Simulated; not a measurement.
# Fe2Cl2O2, r2SCAN: a self-consistent calculation at fixed positions

Program: an electronic-structure code (development build), plane waves with its own PAW datasets. The cell is a slab in vacuum. It was generated, and needn't be a real material.

## Input

Lengths are in Å, energies in eV and positions fractional. Keys for the starting density, mixing and convergence are left out.

```yaml
crystal:
  lattice:
    - [3.267992, 0.0, 0.0]
    - [0.120729, -7.834659, 0.0]
    - [0.0, 0.0, 12.993748]
  atoms:
    - { symbol: Fe, position: [0.796462, 0.096966, 0.086198] }
    - { symbol: Fe, position: [0.197922, 0.881729, 0.217373] }
    - { symbol: Cl, position: [0.212732, 0.314609, 0.058605] }
    - { symbol: Cl, position: [0.753007, 0.652148, 0.222766] }
    - { symbol: O, position: [0.256154, 0.956936, 0.076879] }
    - { symbol: O, position: [0.758499, 0.05321, 0.221208] }
kpoints:
  mp_grid: { grid: [6, 3, 1], shift: [0.0, 0.5, 0.0] }
magnetization:
  spin_polarized: false
scf:
  occupations: { method: fermi_dirac }
  lower_state_search: "off"
hamiltonian:
  pseudopotentials: { kind: paw }
  xc: r2scan
basis:
  ecutwfc: 500
```

## Result

- Free energy: -12273.3756 eV per cell, -2045.5626 eV per atom (its zero depends on the PAW datasets)
- Energy extrapolated to zero smearing: -12273.2439 eV per cell
- Valence electrons: 58
- k-points at the start of the run: 10
- Spin: not polarised

Electrons near each atom are the smooth valence density's integral over a sphere (radii in Å: Fe 1.40, Cl 1.28, O 0.95). The spheres may overlap, only waves up to 11 Å⁻¹ are summed, and the values aren't ionic charges.

| Atom | Electrons |
|---|---|
| Fe 1 | 16.24 |
| Fe 2 | 15.62 |
| Cl 3 | 6.21 |
| Cl 4 | 6.18 |
| O 5 | 5.61 |
| O 6 | 5.60 |

Long-wave Fourier components of the smooth valence density, as the integral over the cell of the density times exp(-iG·r), in electrons:

| h k l | d, Å | Re | Im |
|---|---|---|---|
| 0 0 1 | 12.994 | 30.3 | -41.0 |
| 0 1 0 | 7.835 | 28.0 | 0.55 |
| 0 1 1 | 6.709 | 22.5 | -28.6 |
| 0 1 -1 | 6.709 | 8.36 | 11.8 |
| 0 0 2 | 6.497 | -9.87 | -31.5 |
| 0 1 2 | 5.001 | -8.98 | -35.3 |
| 0 1 -2 | 5.001 | -0.01 | 0.15 |
| 0 0 3 | 4.331 | -10.7 | -3.21 |
| 0 2 0 | 3.917 | 8.86 | -0.83 |
| 0 1 3 | 3.791 | -25.7 | -11.4 |
| 0 1 -3 | 3.791 | 11.0 | -3.08 |
| 0 2 1 | 3.751 | 6.41 | -9.82 |
| 0 2 -1 | 3.751 | 3.93 | 3.03 |
| 0 2 2 | 3.355 | -4.41 | -12.7 |

This state isn't known to be the ground state. Spin polarisation was switched off, and a magnetic state may lie much lower.
